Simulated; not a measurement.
# MnO2H4Co4, r2SCAN +U: a self-consistent calculation at fixed positions

Program: an electronic-structure code (development build), plane waves with its own PAW datasets. The cell is a stack of two films. It was generated, and needn't be a real material.

## Input

Lengths are in Å, energies in eV and positions fractional. Keys for the starting density, mixing and convergence are left out.

```yaml
crystal:
  lattice:
    - [4.30971, -0.07287, 0.046939]
    - [-0.050431, 3.012901, -0.091445]
    - [0.082961, -0.233535, 7.745236]
  atoms:
    - { symbol: Mn, position: [0.300901, 0.139292, 0.075953], spin: 4.5 }
    - { symbol: O, position: [0.584895, 0.630079, 0.200722], spin: 0.0 }
    - { symbol: O, position: [0.120352, 0.112956, 0.340095], spin: 0.0 }
    - { symbol: H, position: [0.779485, 0.612212, 0.198904], spin: 0.0 }
    - { symbol: H, position: [0.906925, 0.118772, 0.345101], spin: 0.0 }
    - { symbol: Co, position: [0.775952, 0.810581, 0.548891], spin: 3.0 }
    - { symbol: Co, position: [0.265023, 0.353157, 0.480271], spin: 3.0 }
    - { symbol: Co, position: [0.222101, 0.853804, 0.723591], spin: 3.0 }
    - { symbol: Co, position: [0.763867, 0.354318, 0.802629], spin: 3.0 }
    - { symbol: H, position: [0.519935, 0.866215, 0.911764], spin: 0.0 }
    - { symbol: H, position: [0.011597, 0.386628, 0.637187], spin: 0.0 }
kpoints:
  mp_grid: { grid: [4, 6, 3], shift: [0.5, 0.5, 0.5] }
magnetization:
  spin_polarized: true
scf:
  occupations: { method: fermi_dirac }
hamiltonian:
  pseudopotentials: { kind: paw }
  xc: r2scan
  hubbard:
    projectors: all-electron-ortho-atomic
    sites:
      - { species: Co, l: d, u_eff: 6.01 }
      - { species: Mn, l: d, u_eff: 6.51 }
basis:
  ecutwfc: 500
```

## Result

- Free energy: -25613.9851 eV per cell, -2328.5441 eV per atom (its zero depends on the PAW datasets)
- Energy extrapolated to zero smearing: -25613.9633 eV per cell
- Valence electrons: 99
- k-points at the start of the run: 36
- Spin: collinear
- Total spin moment of the cell: about 12.2 μB

Electrons near each atom are the smooth valence density's integral over a sphere (radii in Å: Mn 1.40, O 0.95, H 0.66, Co 1.39). The spheres may overlap, only waves up to 11 Å⁻¹ are summed, and the values aren't ionic charges. The spin moments are the program's own, from other spheres that don't overlap.

| Atom | Electrons | Spin moment, μB |
|---|---|---|
| Mn 1 | 14.02 | 3.71 |
| O 2 | 6.01 | 0.01 |
| O 3 | 6.51 | 0.02 |
| H 4 | 1.46 | 0.00 |
| H 5 | 1.22 | 0.00 |
| Co 6 | 16.69 | 1.66 |
| Co 7 | 18.87 | 1.37 |
| Co 8 | 16.79 | 1.62 |
| Co 9 | 16.58 | 1.55 |
| H 10 | 0.68 | -0.05 |
| H 11 | 0.79 | -0.05 |

Long-wave Fourier components of the smooth valence density, as its integral over the cell times exp(-iG·r), in electrons:

| h k l | d, Å | Re | Im |
|---|---|---|---|
| 0 0 1 | 7.733 | -17.8 | 17.0 |
| 1 0 0 | 4.307 | 0.82 | -11.2 |
| 0 0 2 | 3.867 | 0.61 | -8.42 |
| 1 0 1 | 3.796 | -18.7 | 7.31 |
| 1 0 -1 | 3.731 | 1.22 | -6.34 |
| 0 1 0 | 3.008 | 3.91 | -5.67 |
| 1 0 2 | 2.906 | -8.30 | -1.33 |
| 0 1 -1 | 2.862 | 10.6 | -8.91 |
| 1 0 -2 | 2.849 | 2.10 | -12.1 |
| 0 1 1 | 2.748 | -4.93 | -9.48 |
| 0 0 3 | 2.578 | -19.3 | -17.4 |
| 1 -1 0 | 2.505 | 15.6 | -12.0 |
| 0 1 -2 | 2.446 | -14.1 | 3.09 |
| 1 1 0 | 2.429 | -7.64 | -11.3 |

A later search on this cell and these settings reached a state 1.4 meV per atom lower, so the state above isn't the ground state.
